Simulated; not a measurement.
# Ca2Co4O8, PBE +U: a self-consistent calculation at fixed positions

Program: an electronic-structure code (development build), plane waves with its own PAW datasets. The cell is a known structure type with other elements put in, at an estimated volume. It was generated, and needn't be a real material.

## Input

Lengths are in Å, energies in eV and positions fractional. Keys for the starting density, mixing and convergence are left out.

```yaml
crystal:
  lattice:
    - [0.0, 4.21522546, 4.21522546]
    - [4.21522546, 0.0, 4.21522546]
    - [4.21522546, 4.21522546, 0.0]
  atoms:
    - { symbol: Ca, position: [0.375, 0.375, 0.375] }
    - { symbol: Ca, position: [0.625, 0.625, 0.625] }
    - { symbol: Co, position: [0.0, 0.0, 0.0] }
    - { symbol: Co, position: [0.5, 0.0, 0.0] }
    - { symbol: Co, position: [0.0, 0.0, 0.5] }
    - { symbol: Co, position: [0.0, 0.5, 0.0] }
    - { symbol: O, position: [0.22968, 0.22968, 0.22968] }
    - { symbol: O, position: [0.18904, 0.77032, 0.77032] }
    - { symbol: O, position: [0.22968, 0.22968, 0.81096] }
    - { symbol: O, position: [0.77032, 0.18904, 0.77032] }
    - { symbol: O, position: [0.81096, 0.22968, 0.22968] }
    - { symbol: O, position: [0.77032, 0.77032, 0.77032] }
    - { symbol: O, position: [0.22968, 0.81096, 0.22968] }
    - { symbol: O, position: [0.77032, 0.77032, 0.18904] }
kpoints:
  mp_grid: { grid: [4, 4, 4], shift: [0.0, 0.0, 0.0] }
magnetization:
  spin_polarized: true
scf:
  occupations: { method: tetrahedron }
hamiltonian:
  pseudopotentials: { kind: paw }
  xc: pbe
  hubbard:
    projectors: all-electron-ortho-atomic
    sites: [{ species: Co, l: d, u_eff: 2.45 }]
basis:
  ecutwfc: 420
```

## Result

- Free energy: -28674.6141 eV per cell, -2048.1867 eV per atom (its zero depends on the PAW datasets)
- Valence electrons: 136
- k-points at the start of the run: 8
- Spin: collinear, with every site's spin moment under 0.01 μB

Electrons near each atom are the smooth valence density's integral over a sphere (radii in Å: Ca 1.40, Co 1.39, O 0.95). The spheres may overlap, only waves up to 11 Å⁻¹ are summed, and the values aren't ionic charges.

| Atom | Electrons |
|---|---|
| Ca 1 | 8.93 |
| Ca 2 | 8.93 |
| Co 3 | 17.52 |
| Co 4 | 17.52 |
| Co 5 | 17.52 |
| Co 6 | 17.52 |
| O 7 | 5.72 |
| O 8 | 5.72 |
| O 9 | 5.72 |
| O 10 | 5.72 |
| O 11 | 5.72 |
| O 12 | 5.72 |
| O 13 | 5.72 |
| O 14 | 5.72 |

Long-wave Fourier components of the smooth valence density, as its integral over the cell times exp(-iG·r), in electrons:

| h k l | d, Å | Re | Im |
|---|---|---|---|
| 0 0 1 | 4.867 | 27.0 | 0.00 |
| 0 1 0 | 4.867 | 27.0 | 0.00 |
| 1 0 0 | 4.867 | 27.0 | 0.00 |
| 1 1 1 | 4.867 | -27.0 | 0.00 |
| 0 1 -1 | 2.981 | 13.6 | 0.00 |
| 1 0 -1 | 2.981 | 13.6 | 0.00 |
| 1 1 2 | 2.981 | -13.6 | 0.00 |
| 1 2 1 | 2.981 | -13.6 | 0.00 |
| 1 -1 0 | 2.981 | 13.6 | 0.00 |
| 2 1 1 | 2.981 | -13.6 | 0.00 |
| 0 1 2 | 2.542 | 27.6 | 0.00 |
| 0 2 1 | 2.542 | 27.6 | 0.00 |
| 1 0 2 | 2.542 | 27.6 | 0.00 |
| 1 1 -1 | 2.542 | -27.6 | 0.00 |

This state isn't known to be the ground state.
